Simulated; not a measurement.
# Rh4Pb8, revPBE: a self-consistent calculation at fixed positions

Program: an electronic-structure code (development build), plane waves with its own PAW datasets. The cell is a crystal's, with a point defect. It was generated, and needn't be a real material.

## Input

Lengths are in Å, energies in eV and positions fractional. Keys for the starting density, mixing and convergence are left out.

```yaml
crystal:
  lattice:
    - [-7.126127, 0.00372, 5.741709]
    - [3.69687, -3.532449, 3.041913]
    - [3.728805, 3.60004, 3.088138]
  atoms:
    - { symbol: Rh, position: [0.104698, 0.094585, 0.106502] }
    - { symbol: Rh, position: [0.647105, 0.63144, 0.632925] }
    - { symbol: Pb, position: [0.366725, 0.427221, 0.31914] }
    - { symbol: Rh, position: [0.861166, 0.908987, 0.851778] }
    - { symbol: Rh, position: [0.414726, 0.933079, 0.266918] }
    - { symbol: Pb, position: [0.891695, 0.402478, 0.726991] }
    - { symbol: Pb, position: [0.296946, 0.460654, 0.873243] }
    - { symbol: Pb, position: [0.816889, 0.003416, 0.322342] }
    - { symbol: Pb, position: [0.076579, 0.590083, 0.194421] }
    - { symbol: Pb, position: [0.58374, 0.063367, 0.76349] }
    - { symbol: Pb, position: [0.160719, 0.005401, 0.679391] }
    - { symbol: Pb, position: [0.669616, 0.523827, 0.205651] }
kpoints:
  mp_grid: { grid: [2, 3, 3], shift: [0.0, 0.0, 0.0] }
magnetization:
  spin_polarized: false
scf:
  occupations: { method: fermi_dirac, width: 0.0195 }
hamiltonian:
  pseudopotentials: { kind: paw }
  xc: revpbe
basis:
  ecutwfc: 420
```

## Result

- Free energy: -120967.2118 eV per cell, -10080.6010 eV per atom (its zero depends on the PAW datasets)
- Energy extrapolated to zero smearing: -120967.2048 eV per cell
- Valence electrons: 180
- k-points at the start of the run: 10
- Spin: not polarised

Electrons near each atom are the smooth valence density's integral over a sphere (radii in Å: Rh 1.40, Pb 1.40). The spheres may overlap, only waves up to 11 Å⁻¹ are summed, and the values aren't ionic charges.

| Atom | Electrons |
|---|---|
| Rh 1 | 16.11 |
| Rh 2 | 16.09 |
| Pb 3 | 12.20 |
| Rh 4 | 16.16 |
| Rh 5 | 15.84 |
| Pb 6 | 12.03 |
| Pb 7 | 12.11 |
| Pb 8 | 11.97 |
| Pb 9 | 12.02 |
| Pb 10 | 11.95 |
| Pb 11 | 11.95 |
| Pb 12 | 12.02 |

Long-wave Fourier components of the smooth valence density, as its integral over the cell times exp(-iG·r), in electrons:

| h k l | d, Å | Re | Im |
|---|---|---|---|
| 1 0 0 | 8.964 | 3.32 | 5.95 |
| 0 0 1 | 5.730 | 8.62 | -2.24 |
| 0 1 0 | 5.648 | 10.1 | 5.06 |
| 1 0 -1 | 5.112 | 38.4 | -18.0 |
| 1 -1 0 | 5.069 | 28.3 | 5.77 |
| 0 1 1 | 4.716 | 6.74 | -2.58 |
| 1 0 1 | 4.587 | -2.70 | -4.14 |
| 1 -1 -1 | 4.569 | 5.50 | -1.29 |
| 1 1 0 | 4.532 | -2.04 | -6.07 |
| 2 0 0 | 4.482 | -9.32 | -2.54 |
| 1 1 1 | 3.865 | -0.70 | 8.59 |
| 2 0 -1 | 3.754 | -2.20 | 7.21 |
| 2 -1 0 | 3.743 | 6.64 | 4.85 |
| 2 -1 -1 | 3.634 | 4.62 | -1.84 |

This state isn't known to be the ground state.
